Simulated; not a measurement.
# FeO3Bi, PBE +U: a self-consistent calculation at fixed positions

Program: an electronic-structure code (development build), plane waves with its own PAW datasets. The cell is a known structure type with other elements put in, at an estimated volume. It was generated, and needn't be a real material.

## Input

Lengths are in Å, energies in eV and positions fractional. Keys for the starting density, mixing and convergence are left out.

```yaml
crystal:
  lattice:
    - [3.89209521, 0.0, 0.0]
    - [0.0, 3.89209521, 0.0]
    - [0.0, 0.0, 3.89209521]
  atoms:
    - { symbol: Fe, position: [0.0, 0.0, 0.0], spin: 4.0 }
    - { symbol: O, position: [0.5, 0.0, 0.0] }
    - { symbol: O, position: [0.0, 0.5, 0.0] }
    - { symbol: O, position: [0.0, 0.0, 0.5] }
    - { symbol: Bi, position: [0.5, 0.5, 0.5] }
kpoints:
  mp_grid: { grid: [5, 5, 5], shift: [0.0, 0.0, 0.0] }
magnetization:
  spin_polarized: true
scf:
  occupations: { method: fermi_dirac }
hamiltonian:
  pseudopotentials: { kind: paw }
  xc: pbe
  hubbard:
    sites: [{ species: Fe, l: d, u_eff: 3.11 }]
    projectors: all-electron-ortho-atomic
basis:
  ecutwfc: 420
```

## Result

- Free energy: -18575.2545 eV per cell, -3715.0509 eV per atom (its zero depends on the PAW datasets)
- Energy extrapolated to zero smearing: -18575.2246 eV per cell
- Valence electrons: 49
- k-points at the start of the run: 10
- Spin: collinear
- Total spin moment of the cell: about 4.4 μB

Electrons near each atom are the smooth valence density's integral over a sphere (radii in Å: Fe 1.40, O 0.95, Bi 1.40). The spheres may overlap, only waves up to 11 Å⁻¹ are summed, and the values aren't ionic charges. The spin moments are the program's own, from other spheres that don't overlap.

| Atom | Electrons | Spin moment, μB |
|---|---|---|
| Fe 1 | 16.44 | 3.58 |
| O 2 | 5.67 | 0.13 |
| O 3 | 5.67 | 0.13 |
| O 4 | 5.67 | 0.13 |
| Bi 5 | 12.39 | 0.00 |

Eigenvalues of the Hubbard occupation matrices (spin up; spin down):

- Fe 1 3d: 0.94 0.94 1.00 1.00 1.00; 0.19 0.19 0.19 0.24 0.24

Long-wave Fourier components of the smooth valence density, as its integral over the cell times exp(-iG·r), in electrons:

| h k l | d, Å | Re | Im |
|---|---|---|---|
| 0 0 1 | 3.892 | 8.00 | 0.00 |
| 0 1 0 | 3.892 | 8.00 | 0.00 |
| 1 0 0 | 3.892 | 8.00 | 0.00 |
| 0 1 1 | 2.752 | 13.5 | 0.00 |
| 0 1 -1 | 2.752 | 13.5 | 0.00 |
| 1 0 1 | 2.752 | 13.5 | 0.00 |
| 1 0 -1 | 2.752 | 13.5 | 0.00 |
| 1 1 0 | 2.752 | 13.5 | 0.00 |
| 1 -1 0 | 2.752 | 13.5 | 0.00 |
| 1 1 1 | 2.247 | -6.67 | 0.00 |
| 1 1 -1 | 2.247 | -6.67 | 0.00 |
| 1 -1 1 | 2.247 | -6.67 | 0.00 |
| 1 -1 -1 | 2.247 | -6.67 | 0.00 |
| 0 0 2 | 1.946 | 21.0 | 0.00 |

A later search on this cell and these settings reached a state 4.7 meV per atom lower, so the state above isn't the ground state.
